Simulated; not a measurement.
# CoPbO3, a composed functional: a self-consistent calculation at fixed positions

Program: an electronic-structure code (development build), plane waves with its own PAW datasets. The cell is a known structure type with other elements put in, at an estimated volume. It was generated, and needn't be a real material.

## Input

Lengths are in Å, energies in eV and positions fractional. Keys for the starting density, mixing and convergence are left out.

```yaml
crystal:
  lattice:
    - [3.76862661, 0.0, 0.0]
    - [0.0, 3.76862661, 0.0]
    - [0.0, 0.0, 4.6316804]
  atoms:
    - { symbol: Co, position: [0.0, 0.0, 0.0] }
    - { symbol: Pb, position: [0.5, 0.5, 0.5708] }
    - { symbol: O, position: [0.5, 0.0, 0.8806] }
    - { symbol: O, position: [0.0, 0.5, 0.8806] }
    - { symbol: O, position: [0.0, 0.0, 0.358] }
kpoints:
  mp_grid: { grid: [5, 5, 4], shift: [0.0, 0.0, 0.0] }
magnetization:
  spin_polarized: false
scf:
  occupations: { method: fermi_dirac, width: 0.0215 }
  lower_state_search: "off"
hamiltonian:
  pseudopotentials: { kind: paw }
  xc: { exchange: rpw86, correlation: vwn5 }
basis:
  ecutwfc: 420
```

## Result

- Free energy: -19010.8871 eV per cell, -3802.1774 eV per atom (its zero depends on the PAW datasets)
- Energy extrapolated to zero smearing: -19010.8828 eV per cell
- Valence electrons: 49
- k-points at the start of the run: 18
- Spin: not polarised

Electrons near each atom are the smooth valence density's integral over a sphere (radii in Å: Co 1.39, Pb 1.40, O 0.95). The spheres may overlap, only waves up to 11 Å⁻¹ are summed, and the values aren't ionic charges.

| Atom | Electrons |
|---|---|
| Co 1 | 17.70 |
| Pb 2 | 11.97 |
| O 3 | 5.67 |
| O 4 | 5.67 |
| O 5 | 5.66 |

Long-wave Fourier components of the smooth valence density, as the integral over the cell of the density times exp(-iG·r), in electrons:

| h k l | d, Å | Re | Im |
|---|---|---|---|
| 0 0 1 | 4.632 | 9.74 | 7.47 |
| 0 1 0 | 3.769 | 9.53 | 0.00 |
| 1 0 0 | 3.769 | 9.53 | 0.00 |
| 0 1 1 | 2.923 | 16.1 | -6.57 |
| 0 1 -1 | 2.923 | 16.1 | 6.57 |
| 1 0 1 | 2.923 | 16.1 | -6.57 |
| 1 0 -1 | 2.923 | 16.1 | 6.57 |
| 1 1 0 | 2.665 | 14.0 | 0.00 |
| 1 -1 0 | 2.665 | 14.0 | 0.00 |
| 0 0 2 | 2.316 | 14.0 | 6.66 |
| 1 1 1 | 2.310 | -1.81 | -5.48 |
| 1 1 -1 | 2.310 | -1.81 | 5.48 |
| 1 -1 1 | 2.310 | -1.81 | -5.48 |
| 1 -1 -1 | 2.310 | -1.81 | 5.48 |

This state isn't known to be the ground state. Spin polarisation was switched off, and a magnetic state may lie much lower.
